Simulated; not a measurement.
# Cu2P4Ho2Zn2Pr2, a composed functional: a self-consistent calculation at fixed positions

Program: an electronic-structure code (development build), plane waves with its own PAW datasets. The cell is a stack of two films. It was generated, and needn't be a real material.

## Input

Lengths are in Å, energies in eV and positions fractional. Keys for the starting density, mixing and convergence are left out.

```yaml
crystal:
  lattice:
    - [3.81444, -0.003804, -0.007924]
    - [-0.015157, 3.77852, 0.002876]
    - [-0.036917, 0.013289, 17.649522]
  atoms:
    - { symbol: Cu, position: [0.133618, 0.326544, 0.201212] }
    - { symbol: Cu, position: [0.593517, 0.798876, 0.200834] }
    - { symbol: P, position: [0.147866, 0.335453, 0.459663] }
    - { symbol: P, position: [0.659525, 0.87182, 0.462698] }
    - { symbol: Ho, position: [0.107914, 0.775246, 0.341587] }
    - { symbol: Ho, position: [0.6023, 0.344697, 0.060435] }
    - { symbol: P, position: [0.09516, 0.821994, 0.115105] }
    - { symbol: P, position: [0.57877, 0.349465, 0.29477] }
    - { symbol: Zn, position: [0.802082, 0.254128, 0.584247] }
    - { symbol: Zn, position: [0.804169, 0.28328, 0.81182] }
    - { symbol: Pr, position: [0.310524, 0.820544, 0.70002] }
    - { symbol: Pr, position: [0.273423, 0.731606, 0.926725] }
kpoints:
  mp_grid: { grid: [5, 5, 1], shift: [0.0, 0.5, 0.5] }
magnetization:
  spin_polarized: false
scf:
  occupations: { method: fermi_dirac }
  lower_state_search: "off"
hamiltonian:
  pseudopotentials: { kind: paw }
  xc:
    exchange: { pbe: { weight: 1.0, kappa: 0.798, mu: 0.2429 } }
    correlation: { pbe: { weight: 1.0, beta: 0.0888 } }
basis:
  ecutwfc: 420
```

## Result

- Free energy: -59513.8629 eV per cell, -4959.4886 eV per atom (its zero depends on the PAW datasets)
- Energy extrapolated to zero smearing: -59512.7603 eV per cell
- Valence electrons: 150
- k-points at the start of the run: 13
- Spin: not polarised

Electrons near each atom are the smooth valence density's integral over a sphere (radii in Å: Cu 1.40, P 1.39, Ho 1.40, Zn 1.40, Pr 1.40). The spheres may overlap, only waves up to 11 Å⁻¹ are summed, and the values aren't ionic charges.

| Atom | Electrons |
|---|---|
| Cu 1 | 18.79 |
| Cu 2 | 18.79 |
| P 3 | 4.40 |
| P 4 | 4.33 |
| Ho 5 | 19.20 |
| Ho 6 | 19.09 |
| P 7 | 4.72 |
| P 8 | 4.69 |
| Zn 9 | 11.07 |
| Zn 10 | 11.07 |
| Pr 11 | 10.35 |
| Pr 12 | 10.42 |

Long-wave Fourier components of the smooth valence density, as its integral over the cell times exp(-iG·r), in electrons:

| h k l | d, Å | Re | Im |
|---|---|---|---|
| 0 0 1 | 17.649 | 13.9 | -36.6 |
| 0 0 2 | 8.825 | -23.9 | -14.1 |
| 0 0 3 | 5.883 | -6.90 | 6.41 |
| 0 0 4 | 4.412 | -2.14 | 1.25 |
| 1 0 0 | 3.814 | -0.55 | 0.17 |
| 0 1 0 | 3.779 | -8.74 | -1.42 |
| 1 0 -1 | 3.732 | -7.70 | 3.67 |
| 1 0 1 | 3.725 | -28.9 | 1.89 |
| 0 1 1 | 3.696 | 0.92 | -3.24 |
| 0 1 -1 | 3.694 | -23.9 | -13.0 |
| 0 0 5 | 3.530 | 21.3 | 1.80 |
| 1 0 -2 | 3.507 | -22.8 | -6.91 |
| 1 0 2 | 3.496 | 5.77 | 28.5 |
| 0 1 2 | 3.475 | -26.2 | -8.75 |

This state isn't known to be the ground state.
